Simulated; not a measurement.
# H4K2Mg, LDA: a self-consistent calculation at fixed positions

Program: an electronic-structure code (development build), plane waves with its own PAW datasets. The cell is a crystal's, with a point defect. It was generated, and needn't be a real material.

## Input

Lengths are in Å, energies in eV and positions fractional. Keys for the starting density, mixing and convergence are left out.

```yaml
crystal:
  lattice:
    - [0.05323, 4.036267, 0.06085]
    - [3.993477, 0.05323, -0.015803]
    - [2.049963, 1.942289, -6.697621]
  atoms:
    - { symbol: H, position: [3.6e-05, 0.00296, 0.002568] }
    - { symbol: K, position: [0.322572, 0.345113, 0.294168] }
    - { symbol: K, position: [0.640155, 0.627955, 0.708041] }
    - { symbol: H, position: [0.144126, 0.15658, 0.710391] }
    - { symbol: Mg, position: [0.861478, 0.854523, 0.296588] }
    - { symbol: H, position: [0.507027, 0.99319, 0.001543] }
    - { symbol: H, position: [0.009881, 0.478724, 0.994744] }
kpoints:
  mp_grid: { grid: [5, 5, 3], shift: [0.0, 0.0, 0.0] }
magnetization:
  spin_polarized: false
scf:
  occupations: { method: fermi_dirac }
  lower_state_search: "off"
hamiltonian:
  pseudopotentials: { kind: paw }
  xc: lda
total_charge: -1
basis:
  ecutwfc: 420
```

## Result

- Free energy: -4947.5600 eV per cell, -706.7943 eV per atom (its zero depends on the PAW datasets)
- Energy extrapolated to zero smearing: -4947.5274 eV per cell
- Valence electrons: 33
- k-points at the start of the run: 38
- Spin: not polarised

Electrons near each atom are the smooth valence density's integral over a sphere (radii in Å: H 0.66, K 1.40, Mg 1.40). The spheres may overlap, only waves up to 11 Å⁻¹ are summed, and the values aren't ionic charges.

| Atom | Electrons |
|---|---|
| H 1 | 0.49 |
| K 2 | 8.07 |
| K 3 | 7.94 |
| H 4 | 0.57 |
| Mg 5 | 9.16 |
| H 6 | 0.55 |
| H 7 | 0.54 |

Long-wave Fourier components of the smooth valence density, as its integral over the cell times exp(-iG·r), in electrons:

| h k l | d, Å | Re | Im |
|---|---|---|---|
| 0 0 1 | 6.718 | -4.11 | -7.69 |
| 1 0 0 | 3.896 | -0.15 | 4.55 |
| 0 1 1 | 3.836 | -1.01 | -6.40 |
| 1 0 1 | 3.831 | -2.36 | -6.75 |
| 0 1 0 | 3.818 | -1.50 | 4.75 |
| 0 0 2 | 3.359 | -14.0 | 3.79 |
| 1 0 -1 | 3.044 | 2.97 | 3.68 |
| 0 1 2 | 2.993 | 2.63 | -1.42 |
| 0 1 -1 | 2.968 | 2.36 | 3.09 |
| 1 0 2 | 2.953 | 1.95 | -0.76 |
| 1 1 1 | 2.876 | 16.4 | 1.18 |
| 1 -1 0 | 2.800 | 16.2 | 0.26 |
| 1 1 0 | 2.659 | -5.12 | 5.28 |
| 1 1 2 | 2.629 | -5.26 | -5.99 |

This state isn't known to be the ground state.
